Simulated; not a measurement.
# SnLiPd2, r2SCAN: a self-consistent calculation at fixed positions

Program: an electronic-structure code (development build), plane waves with its own PAW datasets. The cell matches entry 1538716 of the Crystallography Open Database, at 0.975 times its volume per atom.

## Input

Lengths are in Å, energies in eV and positions fractional. Keys for the starting density, mixing and convergence are left out.

```yaml
crystal:
  lattice:
    - [0.0, 3.105986, 3.105986]
    - [3.105986, 0.0, 3.105986]
    - [3.105986, 3.105986, 0.0]
  atoms:
    - { symbol: Sn, position: [0.0, 0.0, 0.0] }
    - { symbol: Li, position: [0.5, 0.5, 0.5] }
    - { symbol: Pd, position: [0.25, 0.25, 0.25] }
    - { symbol: Pd, position: [0.75, 0.75, 0.75] }
kpoints:
  mp_grid: { grid: [5, 5, 5], shift: [0.0, 0.0, 0.0] }
magnetization:
  spin_polarized: false
scf:
  occupations: { method: methfessel_paxton, width: 0.0486 }
  lower_state_search: "off"
hamiltonian:
  pseudopotentials: { kind: paw }
  xc: r2scan
basis:
  ecutwfc: 500
```

## Result

- Free energy: -20217.8073 eV per cell, -5054.4518 eV per atom (its zero depends on the PAW datasets)
- Energy extrapolated to zero smearing: -20217.8071 eV per cell
- Valence electrons: 53
- k-points at the start of the run: 10
- Spin: not polarised

Electrons near each atom are the smooth valence density's integral over a sphere (radii in Å: Sn 1.40, Li 1.40, Pd 1.40). The spheres may overlap, only waves up to 11 Å⁻¹ are summed, and the values aren't ionic charges.

| Atom | Electrons |
|---|---|
| Sn 1 | 12.52 |
| Li 2 | 3.07 |
| Pd 3 | 17.43 |
| Pd 4 | 17.43 |

Long-wave Fourier components of the smooth valence density, as its integral over the cell times exp(-iG·r), in electrons:

| h k l | d, Å | Re | Im |
|---|---|---|---|
| 0 0 1 | 3.587 | 7.27 | 0.00 |
| 0 1 0 | 3.587 | 7.27 | 0.00 |
| 1 0 0 | 3.587 | 7.27 | 0.00 |
| 1 1 1 | 3.587 | 7.27 | 0.00 |
| 0 1 1 | 3.106 | -13.7 | 0.00 |
| 1 0 1 | 3.106 | -13.7 | 0.00 |
| 1 1 0 | 3.106 | -13.7 | 0.00 |
| 0 1 -1 | 2.196 | 24.3 | 0.00 |
| 1 0 -1 | 2.196 | 24.3 | 0.00 |
| 1 1 2 | 2.196 | 24.3 | 0.00 |
| 1 2 1 | 2.196 | 24.3 | 0.00 |
| 1 -1 0 | 2.196 | 24.3 | 0.00 |
| 2 1 1 | 2.196 | 24.3 | 0.00 |
| 0 1 2 | 1.873 | 3.31 | 0.00 |

This state isn't known to be the ground state.
